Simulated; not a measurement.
# Cs2FeSe6Sc, r2SCAN: a self-consistent calculation at fixed positions

Program: an electronic-structure code (development build), plane waves with its own PAW datasets. The cell is a known structure type with other elements put in, at an estimated volume. It was generated, and needn't be a real material.

## Input

Lengths are in Å, energies in eV and positions fractional. Keys for the starting density, mixing and convergence are left out.

```yaml
crystal:
  lattice:
    - [0.0, 5.021603, 5.021603]
    - [5.021603, 0.0, 5.021603]
    - [5.021603, 5.021603, 0.0]
  atoms:
    - { symbol: Cs, position: [0.25, 0.25, 0.25] }
    - { symbol: Cs, position: [0.75, 0.75, 0.75] }
    - { symbol: Fe, position: [0.0, 0.0, 0.0] }
    - { symbol: Se, position: [0.7769, 0.2231, 0.2231] }
    - { symbol: Se, position: [0.2231, 0.7769, 0.2231] }
    - { symbol: Se, position: [0.2231, 0.7769, 0.7769] }
    - { symbol: Se, position: [0.7769, 0.2231, 0.7769] }
    - { symbol: Se, position: [0.2231, 0.2231, 0.7769] }
    - { symbol: Se, position: [0.7769, 0.7769, 0.2231] }
    - { symbol: Sc, position: [0.5, 0.5, 0.5] }
kpoints:
  mp_grid: { grid: [3, 3, 3], shift: [0.0, 0.0, 0.0] }
magnetization:
  spin_polarized: false
scf:
  occupations: { method: fermi_dirac, width: 0.1384 }
  lower_state_search: "off"
hamiltonian:
  pseudopotentials: { kind: paw }
  xc: r2scan
basis:
  ecutwfc: 500
```

## Result

- Free energy: -50872.7469 eV per cell, -5087.2747 eV per atom (its zero depends on the PAW datasets)
- Energy extrapolated to zero smearing: -50872.3663 eV per cell
- Valence electrons: 141
- k-points at the start of the run: 4
- Spin: not polarised

Electrons near each atom are the smooth valence density's integral over a sphere (radii in Å: Cs 1.40, Fe 1.40, Se 1.40, Sc 1.40). The spheres may overlap, only waves up to 11 Å⁻¹ are summed, and the values aren't ionic charges.

| Atom | Electrons |
|---|---|
| Cs 1 | 6.71 |
| Cs 2 | 6.71 |
| Fe 3 | 16.71 |
| Se 4 | 15.07 |
| Se 5 | 15.07 |
| Se 6 | 15.07 |
| Se 7 | 15.07 |
| Se 8 | 15.07 |
| Se 9 | 15.07 |
| Sc 10 | 9.33 |

Long-wave Fourier components of the smooth valence density, as its integral over the cell times exp(-iG·r), in electrons:

| h k l | d, Å | Re | Im |
|---|---|---|---|
| 0 0 1 | 5.798 | 19.7 | 0.00 |
| 0 1 0 | 5.798 | 19.7 | 0.00 |
| 1 0 0 | 5.798 | 19.7 | 0.00 |
| 1 1 1 | 5.798 | 19.7 | 0.00 |
| 0 1 1 | 5.022 | 39.7 | 0.00 |
| 1 0 1 | 5.022 | 39.7 | 0.00 |
| 1 1 0 | 5.022 | 39.7 | 0.00 |
| 1 2 1 | 3.551 | 6.08 | 0.00 |
| 1 -1 0 | 3.551 | 6.08 | 0.00 |
| 2 1 1 | 3.551 | 6.08 | 0.00 |
| 0 1 -1 | 3.551 | 6.08 | 0.00 |
| 1 0 -1 | 3.551 | 6.08 | 0.00 |
| 1 1 2 | 3.551 | 6.08 | 0.00 |
| 0 1 2 | 3.028 | 2.02 | 0.00 |

This state isn't known to be the ground state.
